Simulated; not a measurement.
# Re2, r2SCAN: a self-consistent calculation at fixed positions

Program: an electronic-structure code (development build), plane waves with its own PAW datasets. The cell is a known structure type with other elements put in, at an estimated volume. It was generated, and needn't be a real material.

## Input

Lengths are in Å, energies in eV and positions fractional. Keys for the starting density, mixing and convergence are left out.

```yaml
crystal:
  lattice:
    - [1.37806354, 2.38687082, 0.0]
    - [-1.37806354, 2.38687082, 0.0]
    - [0.0, 0.0, 4.31908817]
  atoms:
    - { symbol: Re, position: [0.33333, 0.33334, 0.25] }
    - { symbol: Re, position: [0.66666, 0.66667, 0.75] }
kpoints:
  mp_grid: { grid: [7, 7, 4], shift: [0.0, 0.0, 0.5] }
magnetization:
  spin_polarized: false
scf:
  occupations: { method: fermi_dirac }
  lower_state_search: "off"
hamiltonian:
  pseudopotentials: { kind: paw }
  xc: r2scan
basis:
  ecutwfc: 500
```

## Result

- Free energy: -21761.6082 eV per cell, -10880.8041 eV per atom (its zero depends on the PAW datasets)
- Energy extrapolated to zero smearing: -21761.5863 eV per cell
- Valence electrons: 30
- k-points at the start of the run: 16
- Spin: not polarised

Electrons near each atom are the smooth valence density's integral over a sphere (radii in Å: Re 1.40). The spheres may overlap, only waves up to 11 Å⁻¹ are summed, and the values aren't ionic charges.

| Atom | Electrons |
|---|---|
| Re 1 | 14.10 |
| Re 2 | 14.10 |

Long-wave Fourier components of the smooth valence density, as its integral over the cell times exp(-iG·r), in electrons:

| h k l | d, Å | Re | Im |
|---|---|---|---|
| 1 1 0 | 2.387 | -6.12 | 0.00 |
| 0 1 0 | 2.387 | -6.12 | 0.00 |
| 1 0 0 | 2.387 | -6.12 | 0.00 |
| 0 0 2 | 2.159 | -10.4 | 0.00 |
| 0 1 1 | 2.089 | -8.48 | 0.00 |
| 0 1 -1 | 2.089 | 8.48 | 0.00 |
| 1 0 1 | 2.089 | -8.48 | 0.00 |
| 1 0 -1 | 2.089 | 8.48 | 0.00 |
| 1 1 1 | 2.089 | 8.48 | 0.00 |
| 1 1 -1 | 2.089 | -8.48 | 0.00 |
| 1 1 2 | 1.601 | 2.74 | 0.00 |
| 1 1 -2 | 1.601 | 2.74 | 0.00 |
| 0 1 2 | 1.601 | 2.74 | 0.00 |
| 0 1 -2 | 1.601 | 2.74 | 0.00 |

This state isn't known to be the ground state.
